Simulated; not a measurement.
# Yb2N2, r2SCAN: a self-consistent calculation at fixed positions

Program: an electronic-structure code (development build), plane waves with its own PAW datasets. The cell is a known structure type with other elements put in, at an estimated volume. It was generated, and needn't be a real material.

## Input

Lengths are in Å, energies in eV and positions fractional. Keys for the starting density, mixing and convergence are left out.

```yaml
crystal:
  lattice:
    - [2.35538764, 2.35538764, 0.0]
    - [-2.35538764, 2.35538764, 0.0]
    - [0.0, 0.0, 4.71077527]
  atoms:
    - { symbol: Yb, position: [0.0, 0.0, 0.0], spin: 1.0 }
    - { symbol: Yb, position: [0.5, 0.5, 0.5], spin: 1.0 }
    - { symbol: "N", position: [0.0, 0.0, 0.5] }
    - { symbol: "N", position: [0.5, 0.5, 0.0] }
kpoints:
  mp_grid: { grid: [5, 5, 4], shift: [0.0, 0.0, 0.0] }
magnetization:
  spin_polarized: true
scf:
  occupations: { method: fermi_dirac, width: 0.0392 }
hamiltonian:
  pseudopotentials: { kind: paw }
  xc: r2scan
basis:
  ecutwfc: 500
```

## Result

- Free energy: -28387.5339 eV per cell, -7096.8835 eV per atom (its zero depends on the PAW datasets)
- Energy extrapolated to zero smearing: -28387.5249 eV per cell
- Valence electrons: 58
- k-points at the start of the run: 51 (the crystal's symmetry wasn't imposed)
- Spin: collinear
- Total spin moment of the cell: about 1.9 μB

Electrons near each atom are the smooth valence density's integral over a sphere (radii in Å: Yb 1.40, N 1.02). The spheres may overlap, only waves up to 11 Å⁻¹ are summed, and the values aren't ionic charges. The spin moments are the program's own, from other spheres that don't overlap.

| Atom | Electrons | Spin moment, μB |
|---|---|---|
| Yb 1 | 22.25 | 0.85 |
| Yb 2 | 22.25 | 0.85 |
| N 3 | 4.95 | 0.09 |
| N 4 | 4.95 | 0.09 |

Long-wave Fourier components of the smooth valence density, as its integral over the cell times exp(-iG·r), in electrons:

| h k l | d, Å | Re | Im |
|---|---|---|---|
| 0 1 1 | 2.720 | 24.2 | 0.00 |
| 0 1 -1 | 2.720 | 24.2 | 0.00 |
| 1 0 1 | 2.720 | 24.2 | 0.00 |
| 1 0 -1 | 2.720 | 24.2 | 0.00 |
| 1 1 0 | 2.355 | 33.0 | 0.00 |
| 1 -1 0 | 2.355 | 33.0 | 0.00 |
| 0 0 2 | 2.355 | 33.0 | 0.00 |
| 0 2 0 | 1.665 | 21.3 | 0.00 |
| 2 0 0 | 1.665 | 21.3 | 0.00 |
| 1 1 2 | 1.665 | 21.3 | 0.00 |
| 1 1 -2 | 1.665 | 21.3 | 0.00 |
| 1 -1 2 | 1.665 | 21.3 | 0.00 |
| 1 -1 -2 | 1.665 | 21.3 | 0.00 |
| 0 2 1 | 1.570 | -0.04 | 0.00 |

This state isn't known to be the ground state.
